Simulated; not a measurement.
# Pb2O6Sc4, r2SCAN: a self-consistent calculation at fixed positions

Program: an electronic-structure code (development build), plane waves with its own PAW datasets. The cell is a known structure type with other elements put in, at an estimated volume. It was generated, and needn't be a real material.

## Input

Lengths are in Å, energies in eV and positions fractional. Keys for the starting density, mixing and convergence are left out.

```yaml
crystal:
  lattice:
    - [4.730181, 3.270712, 0.0]
    - [4.730181, -3.270712, 0.0]
    - [0.0, 0.0, -5.246931]
  atoms:
    - { symbol: Pb, position: [0.0924, 0.9076, 0.75] }
    - { symbol: Pb, position: [0.9076, 0.0924, 0.25] }
    - { symbol: O, position: [0.123, 0.123, 0.0] }
    - { symbol: O, position: [0.877, 0.877, 0.5] }
    - { symbol: O, position: [0.877, 0.877, 0.0] }
    - { symbol: O, position: [0.123, 0.123, 0.5] }
    - { symbol: O, position: [0.39, 0.61, 0.81] }
    - { symbol: O, position: [0.61, 0.39, 0.31] }
    - { symbol: Sc, position: [0.4818, 0.1938, 0.75] }
    - { symbol: Sc, position: [0.5182, 0.8062, 0.25] }
    - { symbol: Sc, position: [0.8062, 0.5182, 0.75] }
    - { symbol: Sc, position: [0.1938, 0.4818, 0.25] }
kpoints:
  mp_grid: { grid: [4, 4, 4], shift: [0.0, 0.0, 0.5] }
magnetization:
  spin_polarized: false
scf:
  occupations: { method: fermi_dirac }
  lower_state_search: "off"
hamiltonian:
  pseudopotentials: { kind: paw }
  xc: r2scan
basis:
  ecutwfc: 500
```

## Result

- Free energy: -35801.0996 eV per cell, -2983.4250 eV per atom (its zero depends on the PAW datasets)
- Energy extrapolated to zero smearing: -35800.9355 eV per cell
- Valence electrons: 108
- k-points at the start of the run: 14
- Spin: not polarised

Electrons near each atom are the smooth valence density's integral over a sphere (radii in Å: Pb 1.40, O 0.95, Sc 1.40). The spheres may overlap, only waves up to 11 Å⁻¹ are summed, and the values aren't ionic charges.

| Atom | Electrons |
|---|---|
| Pb 1 | 13.88 |
| Pb 2 | 13.88 |
| O 3 | 6.01 |
| O 4 | 6.01 |
| O 5 | 6.01 |
| O 6 | 6.01 |
| O 7 | 5.71 |
| O 8 | 5.71 |
| Sc 9 | 9.49 |
| Sc 10 | 9.49 |
| Sc 11 | 9.49 |
| Sc 12 | 9.49 |

Long-wave Fourier components of the smooth valence density, as its integral over the cell times exp(-iG·r), in electrons:

| h k l | d, Å | Re | Im |
|---|---|---|---|
| 0 1 0 | 5.380 | 14.2 | 0.00 |
| 1 0 0 | 5.380 | 14.2 | 0.00 |
| 1 1 0 | 4.730 | 17.2 | 0.00 |
| 0 1 1 | 3.756 | -3.52 | 2.29 |
| 0 1 -1 | 3.756 | 3.52 | 2.29 |
| 1 0 1 | 3.756 | 3.52 | -2.29 |
| 1 0 -1 | 3.756 | -3.52 | -2.29 |
| 1 -1 0 | 3.271 | 20.5 | 0.00 |
| 1 2 0 | 2.841 | 8.20 | 0.00 |
| 2 1 0 | 2.841 | 8.20 | 0.00 |
| 1 -1 1 | 2.776 | 27.8 | 3.06 |
| 1 -1 -1 | 2.776 | -27.8 | 3.06 |
| 0 2 0 | 2.690 | 9.58 | 0.00 |
| 2 0 0 | 2.690 | 9.58 | 0.00 |

This state isn't known to be the ground state.
